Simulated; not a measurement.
# TbAs, PBE0: a self-consistent calculation at fixed positions

Program: an electronic-structure code (development build), plane waves with its own PAW datasets. The cell is a known structure type with other elements put in, at an estimated volume. It was generated, and needn't be a real material.

## Input

Lengths are in Å, energies in eV and positions fractional. Keys for the starting density, mixing and convergence are left out.

```yaml
crystal:
  lattice:
    - [0.0, 2.892032, 2.892032]
    - [2.892032, 0.0, 2.892032]
    - [2.892032, 2.892032, 0.0]
  atoms:
    - { symbol: Tb, position: [0.0, 0.0, 0.0], spin: 6.0 }
    - { symbol: As, position: [0.5, 0.5, 0.5] }
kpoints:
  mp_grid: { grid: [3, 3, 3], shift: [0, 0, 0] }
magnetization:
  spin_polarized: true
scf:
  occupations: { method: fermi_dirac }
hamiltonian:
  pseudopotentials: { kind: paw }
  xc: pbe0
basis:
  ecutwfc: 420
```

## Result

The hybrid ran on the mesh above. Its free energy and density were then corrected to a 5×5×5 mesh, by adding the change that a PBE run showed between the two meshes.

- Free energy: -14804.3564 eV per cell, -7402.1782 eV per atom (its zero depends on the PAW datasets)
- Valence electrons: 34
- k-points at the start of the run: 4
- Spin: collinear
- Total spin moment of the cell: about 6.1 μB

Electrons near each atom are the smooth valence density's integral over a sphere (radii in Å: Tb 1.40, As 1.40). The spheres may overlap, only waves up to 11 Å⁻¹ are summed, and the values aren't ionic charges. The spin moments are the program's own, from other spheres that don't overlap.

| Atom | Electrons | Spin moment, μB |
|---|---|---|
| Tb 1 | 16.65 | 6.08 |
| As 2 | 14.29 | -0.06 |

Long-wave Fourier components of the smooth valence density, as its integral over the cell times exp(-iG·r), in electrons:

| h k l | d, Å | Re | Im |
|---|---|---|---|
| 0 0 1 | 3.339 | 1.53 | 0.00 |
| 0 1 0 | 3.339 | 1.53 | 0.00 |
| 1 0 0 | 3.339 | 1.53 | 0.00 |
| 1 1 1 | 3.339 | 1.53 | 0.00 |
| 0 1 1 | 2.892 | 21.0 | 0.00 |
| 1 0 1 | 2.892 | 21.0 | 0.00 |
| 1 1 0 | 2.892 | 21.0 | 0.00 |
| 0 1 -1 | 2.045 | 15.1 | 0.00 |
| 1 0 -1 | 2.045 | 15.1 | 0.00 |
| 1 1 2 | 2.045 | 15.1 | 0.00 |
| 1 2 1 | 2.045 | 15.1 | 0.00 |
| 1 -1 0 | 2.045 | 15.1 | 0.00 |
| 2 1 1 | 2.045 | 15.1 | 0.00 |
| 0 1 2 | 1.744 | 0.12 | 0.00 |

This state isn't known to be the ground state. A hybrid can settle in a wrong state on a partly filled d or f shell, so these values are doubtful.
